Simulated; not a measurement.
# Hg2Sm2Cs2Se6, PBE: a self-consistent calculation at fixed positions

Program: an electronic-structure code (development build), plane waves with its own PAW datasets. The cell is strained, with displaced atoms. It was generated, and needn't be a real material.

## Input

Lengths are in Å, energies in eV and positions fractional. Keys for the starting density, mixing and convergence are left out.

```yaml
crystal:
  lattice:
    - [4.331618, 0.025759, -0.15553]
    - [2.118218, -8.032099, -0.138034]
    - [0.403389, -0.084608, -11.330495]
  atoms:
    - { symbol: Hg, position: [0.458437, 0.084532, 0.744013] }
    - { symbol: Hg, position: [0.548238, 0.910202, 0.255032] }
    - { symbol: Sm, position: [0.999312, 0.000731, 0.995429] }
    - { symbol: Sm, position: [0.003719, 0.99619, 0.501138] }
    - { symbol: Cs, position: [0.734149, 0.51195, 0.760356] }
    - { symbol: Cs, position: [0.267158, 0.489474, 0.248737] }
    - { symbol: Se, position: [0.386568, 0.250561, 0.955807] }
    - { symbol: Se, position: [0.62786, 0.756689, 0.445321] }
    - { symbol: Se, position: [0.634023, 0.750928, 0.035767] }
    - { symbol: Se, position: [0.376488, 0.251175, 0.550995] }
    - { symbol: Se, position: [0.076619, 0.873303, 0.753049] }
    - { symbol: Se, position: [0.954101, 0.124662, 0.253661] }
kpoints:
  mp_grid: { grid: [4, 3, 2], shift: [0.0, 0.0, 0.0] }
magnetization:
  spin_polarized: false
scf:
  occupations: { method: fermi_dirac }
  lower_state_search: "off"
hamiltonian:
  pseudopotentials: { kind: paw }
  xc: pbe
basis:
  ecutwfc: 420
```

## Result

- Free energy: -88277.1855 eV per cell, -7356.4321 eV per atom (its zero depends on the PAW datasets)
- Energy extrapolated to zero smearing: -88276.3711 eV per cell
- Valence electrons: 186
- k-points at the start of the run: 14
- Spin: not polarised

Electrons near each atom are the smooth valence density's integral over a sphere (radii in Å: Hg 1.40, Sm 1.40, Cs 1.40, Se 1.40). The spheres may overlap, only waves up to 11 Å⁻¹ are summed, and the values aren't ionic charges.

| Atom | Electrons |
|---|---|
| Hg 1 | 18.62 |
| Hg 2 | 18.62 |
| Sm 3 | 13.60 |
| Sm 4 | 13.62 |
| Cs 5 | 6.69 |
| Cs 6 | 6.69 |
| Se 7 | 14.98 |
| Se 8 | 15.09 |
| Se 9 | 14.97 |
| Se 10 | 15.02 |
| Se 11 | 15.04 |
| Se 12 | 15.01 |

Long-wave Fourier components of the smooth valence density, as its integral over the cell times exp(-iG·r), in electrons:

| h k l | d, Å | Re | Im |
|---|---|---|---|
| 0 0 1 | 11.308 | -0.06 | 0.98 |
| 0 1 0 | 8.044 | 67.2 | 0.97 |
| 0 1 1 | 6.603 | 11.7 | 0.84 |
| 0 1 -1 | 6.507 | -15.7 | 0.07 |
| 0 0 2 | 5.654 | -2.05 | 4.12 |
| 0 1 2 | 4.660 | -16.4 | 0.78 |
| 0 1 -2 | 4.592 | -6.92 | -0.99 |
| 1 0 0 | 4.188 | -21.2 | -0.45 |
| 1 1 0 | 4.162 | -20.3 | -0.03 |
| 0 2 0 | 4.022 | -6.48 | 2.29 |
| 1 0 1 | 4.014 | 19.3 | 0.15 |
| 1 1 1 | 4.001 | -17.8 | 1.81 |
| 1 0 -1 | 3.847 | -18.6 | 2.72 |
| 1 1 -1 | 3.817 | 19.8 | -1.22 |

This state isn't known to be the ground state.
